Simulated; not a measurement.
# F4Sn4Sb4, r2SCAN: a self-consistent calculation at fixed positions

Program: an electronic-structure code (development build), plane waves with its own PAW datasets. The cell is a known structure type with other elements put in, at an estimated volume. It was generated, and needn't be a real material.

## Input

Lengths are in Å, energies in eV and positions fractional. Keys for the starting density, mixing and convergence are left out.

```yaml
crystal:
  lattice:
    - [7.038259, 0.0, 0.0]
    - [0.0, 4.543147, 0.0]
    - [0.0, 0.0, 7.811477]
  atoms:
    - { symbol: F, position: [0.302, 0.25, 0.4256] }
    - { symbol: F, position: [0.198, 0.75, 0.9256] }
    - { symbol: F, position: [0.802, 0.25, 0.0744] }
    - { symbol: F, position: [0.698, 0.75, 0.5744] }
    - { symbol: Sn, position: [0.708, 0.25, 0.436] }
    - { symbol: Sn, position: [0.792, 0.75, 0.936] }
    - { symbol: Sn, position: [0.208, 0.25, 0.064] }
    - { symbol: Sn, position: [0.292, 0.75, 0.564] }
    - { symbol: Sb, position: [0.987, 0.25, 0.697] }
    - { symbol: Sb, position: [0.513, 0.75, 0.197] }
    - { symbol: Sb, position: [0.487, 0.25, 0.803] }
    - { symbol: Sb, position: [0.013, 0.75, 0.303] }
kpoints:
  mp_grid: { grid: [3, 4, 3], shift: [0.5, 0.5, 0.0] }
magnetization:
  spin_polarized: false
scf:
  occupations: { method: fermi_dirac }
  lower_state_search: "off"
hamiltonian:
  pseudopotentials: { kind: paw }
  xc: r2scan
basis:
  ecutwfc: 500
```

## Result

- Free energy: -53386.5757 eV per cell, -4448.8813 eV per atom (its zero depends on the PAW datasets)
- Energy extrapolated to zero smearing: -53386.4987 eV per cell
- Valence electrons: 144
- k-points at the start of the run: 8
- Spin: not polarised

Electrons near each atom are the smooth valence density's integral over a sphere (radii in Å: F 0.96, Sn 1.40, Sb 1.40). The spheres may overlap, only waves up to 11 Å⁻¹ are summed, and the values aren't ionic charges.

| Atom | Electrons |
|---|---|
| F 1 | 6.69 |
| F 2 | 6.69 |
| F 3 | 6.69 |
| F 4 | 6.69 |
| Sn 5 | 12.02 |
| Sn 6 | 12.02 |
| Sn 7 | 12.02 |
| Sn 8 | 12.02 |
| Sb 9 | 12.98 |
| Sb 10 | 12.98 |
| Sb 11 | 12.98 |
| Sb 12 | 12.98 |

Long-wave Fourier components of the smooth valence density, as its integral over the cell times exp(-iG·r), in electrons:

| h k l | d, Å | Re | Im |
|---|---|---|---|
| 1 0 1 | 5.229 | 2.35 | 0.00 |
| 1 0 -1 | 5.229 | 2.35 | 0.00 |
| 0 1 1 | 3.927 | 13.8 | 0.00 |
| 0 1 -1 | 3.927 | -13.8 | 0.00 |
| 0 0 2 | 3.906 | 8.04 | 0.00 |
| 2 0 0 | 3.519 | -11.1 | 0.00 |
| 1 1 1 | 3.429 | -13.1 | 0.00 |
| 1 1 -1 | 3.429 | -13.1 | 0.00 |
| 1 -1 1 | 3.429 | 13.1 | 0.00 |
| 1 -1 -1 | 3.429 | 13.1 | 0.00 |
| 1 0 2 | 3.415 | -5.00 | 0.00 |
| 1 0 -2 | 3.415 | 5.00 | 0.00 |
| 2 0 1 | 3.209 | -6.31 | 0.00 |
| 2 0 -1 | 3.209 | 6.31 | 0.00 |

This state isn't known to be the ground state.
